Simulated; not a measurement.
# SmBPd3, r2SCAN +U: a self-consistent calculation at fixed positions

Program: an electronic-structure code (development build), plane waves with its own PAW datasets. The cell is strained, with displaced atoms. It was generated, and needn't be a real material.

## Input

Lengths are in Å, energies in eV and positions fractional. Keys for the starting density, mixing and convergence are left out.

```yaml
crystal:
  lattice:
    - [3.980572, -0.007599, -0.058913]
    - [-0.007599, 4.153759, -0.066197]
    - [-0.058913, -0.066197, 4.137121]
  atoms:
    - { symbol: Sm, position: [0.002884, 0.995304, 0.995147], spin: 5.0 }
    - { symbol: B, position: [0.494038, 0.492384, 0.4958] }
    - { symbol: Pd, position: [0.997825, 0.502368, 0.494628], spin: 1.0 }
    - { symbol: Pd, position: [0.500161, 0.995969, 0.507086], spin: 1.0 }
    - { symbol: Pd, position: [0.498508, 0.504309, 0.999313], spin: 1.0 }
kpoints:
  mp_grid: { grid: [5, 4, 4], shift: [0.5, 0.5, 0.5] }
magnetization:
  spin_polarized: true
scf:
  occupations: { method: fermi_dirac }
hamiltonian:
  pseudopotentials: { kind: paw }
  xc: r2scan
  hubbard:
    projectors: all-electron-ortho-atomic
    sites: [{ species: Sm, l: f, u_eff: 5.0 }]
basis:
  ecutwfc: 500
```

## Result

- Free energy: -29372.6636 eV per cell, -5874.5327 eV per atom (its zero depends on the PAW datasets)
- Energy extrapolated to zero smearing: -29372.6112 eV per cell
- Valence electrons: 73
- k-points at the start of the run: 40
- Spin: collinear
- Total spin moment of the cell: about 6.1 μB

Electrons near each atom are the smooth valence density's integral over a sphere (radii in Å: Sm 1.40, B 1.15, Pd 1.40). The spheres may overlap, only waves up to 11 Å⁻¹ are summed, and the values aren't ionic charges. The spin moments are the program's own, from other spheres that don't overlap.

| Atom | Electrons | Spin moment, μB |
|---|---|---|
| Sm 1 | 14.12 | 5.76 |
| B 2 | 3.62 | 0.01 |
| Pd 3 | 17.88 | 0.01 |
| Pd 4 | 17.78 | 0.00 |
| Pd 5 | 17.79 | 0.00 |

Eigenvalues of the Hubbard occupation matrices (spin up; spin down):

- Sm 1 4f: 0.01 0.88 0.98 0.99 0.99 0.99 1.00; 0.00 0.00 0.00 0.00 0.00 0.00 0.00

Long-wave Fourier components of the smooth valence density, as its integral over the cell times exp(-iG·r), in electrons:

| h k l | d, Å | Re | Im |
|---|---|---|---|
| 0 1 0 | 4.152 | -4.84 | 1.19 |
| 0 0 1 | 4.134 | -4.82 | 0.51 |
| 1 0 0 | 3.979 | -4.79 | -0.20 |
| 0 1 -1 | 2.978 | -1.47 | -0.99 |
| 1 0 -1 | 2.910 | -1.50 | 0.27 |
| 0 1 1 | 2.884 | -1.56 | 1.30 |
| 1 -1 0 | 2.879 | -1.50 | -0.03 |
| 1 1 0 | 2.867 | -1.51 | -0.25 |
| 1 0 1 | 2.826 | -1.53 | -1.00 |
| 1 1 -1 | 2.405 | 34.3 | -0.08 |
| 1 -1 1 | 2.364 | 33.6 | 0.17 |
| 1 -1 -1 | 2.361 | 33.6 | -0.07 |
| 1 1 1 | 2.310 | 32.7 | 0.16 |
| 0 2 0 | 2.076 | 29.5 | 0.13 |

This state isn't known to be the ground state. An open f shell has many self-consistent states, and a run often ends in a higher one.
